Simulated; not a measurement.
# Ca2Re2F8O4, PBE: a self-consistent calculation at fixed positions

Program: an electronic-structure code (development build), plane waves with its own PAW datasets. The cell is a known structure type with other elements put in, at an estimated volume. It was generated, and needn't be a real material.

## Input

Lengths are in Å, energies in eV and positions fractional. Keys for the starting density, mixing and convergence are left out.

```yaml
crystal:
  lattice:
    - [4.958449, 0.0, 0.0]
    - [-2.345698, 6.420349, 0.0]
    - [-0.593398, -1.654968, 6.779806]
  atoms:
    - { symbol: Ca, position: [0.3562, 0.3876, 0.2225] }
    - { symbol: Ca, position: [0.6438, 0.6124, 0.7775] }
    - { symbol: Re, position: [0.9945, 0.8281, 0.3384] }
    - { symbol: Re, position: [0.0055, 0.1719, 0.6616] }
    - { symbol: F, position: [0.2315, 0.6851, 0.2942] }
    - { symbol: F, position: [0.7685, 0.3149, 0.7058] }
    - { symbol: F, position: [0.1998, 0.0205, 0.208] }
    - { symbol: F, position: [0.8002, 0.9795, 0.792] }
    - { symbol: F, position: [0.7342, 0.6746, 0.1146] }
    - { symbol: F, position: [0.2658, 0.3254, 0.8854] }
    - { symbol: F, position: [0.2343, 0.3701, 0.5394] }
    - { symbol: F, position: [0.7657, 0.6299, 0.4606] }
    - { symbol: O, position: [0.7835, 0.2524, 0.1499] }
    - { symbol: O, position: [0.2165, 0.7476, 0.8501] }
    - { symbol: O, position: [0.2202, 0.9948, 0.5884] }
    - { symbol: O, position: [0.7798, 0.0052, 0.4116] }
kpoints:
  mp_grid: { grid: [4, 3, 3], shift: [0.5, 0.5, 0.0] }
magnetization:
  spin_polarized: false
scf:
  occupations: { method: gaussian, width: 0.0222 }
  lower_state_search: "off"
hamiltonian:
  pseudopotentials: { kind: paw }
  xc: pbe
basis:
  ecutwfc: 420
```

## Result

- Free energy: -34103.1305 eV per cell, -2131.4457 eV per atom (its zero depends on the PAW datasets)
- Energy extrapolated to zero smearing: -34103.1266 eV per cell
- Valence electrons: 130
- k-points at the start of the run: 18
- Spin: not polarised

Electrons near each atom are the smooth valence density's integral over a sphere (radii in Å: Ca 1.40, Re 1.40, F 0.96, O 0.95). The spheres may overlap, only waves up to 11 Å⁻¹ are summed, and the values aren't ionic charges.

| Atom | Electrons |
|---|---|
| Ca 1 | 8.45 |
| Ca 2 | 8.45 |
| Re 3 | 15.43 |
| Re 4 | 15.43 |
| F 5 | 6.83 |
| F 6 | 6.83 |
| F 7 | 6.80 |
| F 8 | 6.80 |
| F 9 | 6.83 |
| F 10 | 6.83 |
| F 11 | 6.83 |
| F 12 | 6.83 |
| O 13 | 5.34 |
| O 14 | 5.34 |
| O 15 | 5.75 |
| O 16 | 5.75 |

Long-wave Fourier components of the smooth valence density, as its integral over the cell times exp(-iG·r), in electrons:

| h k l | d, Å | Re | Im |
|---|---|---|---|
| 0 0 1 | 6.780 | -16.4 | 0.00 |
| 0 1 0 | 6.237 | 3.26 | 0.00 |
| 0 1 -1 | 5.253 | -26.2 | 0.00 |
| 1 0 0 | 4.595 | 22.5 | 0.00 |
| 1 -1 0 | 4.592 | 29.5 | 0.00 |
| 1 0 -1 | 4.130 | -5.94 | 0.00 |
| 0 1 1 | 4.128 | 9.08 | 0.00 |
| 1 -1 1 | 3.822 | -22.3 | 0.00 |
| 1 -1 -1 | 3.783 | 12.1 | 0.00 |
| 1 0 1 | 3.543 | -20.7 | 0.00 |
| 0 0 2 | 3.390 | -26.3 | 0.00 |
| 0 1 -2 | 3.328 | 21.5 | 0.00 |
| 1 1 0 | 3.182 | 11.6 | 0.00 |
| 1 1 -1 | 3.182 | -17.4 | 0.00 |

This state isn't known to be the ground state.
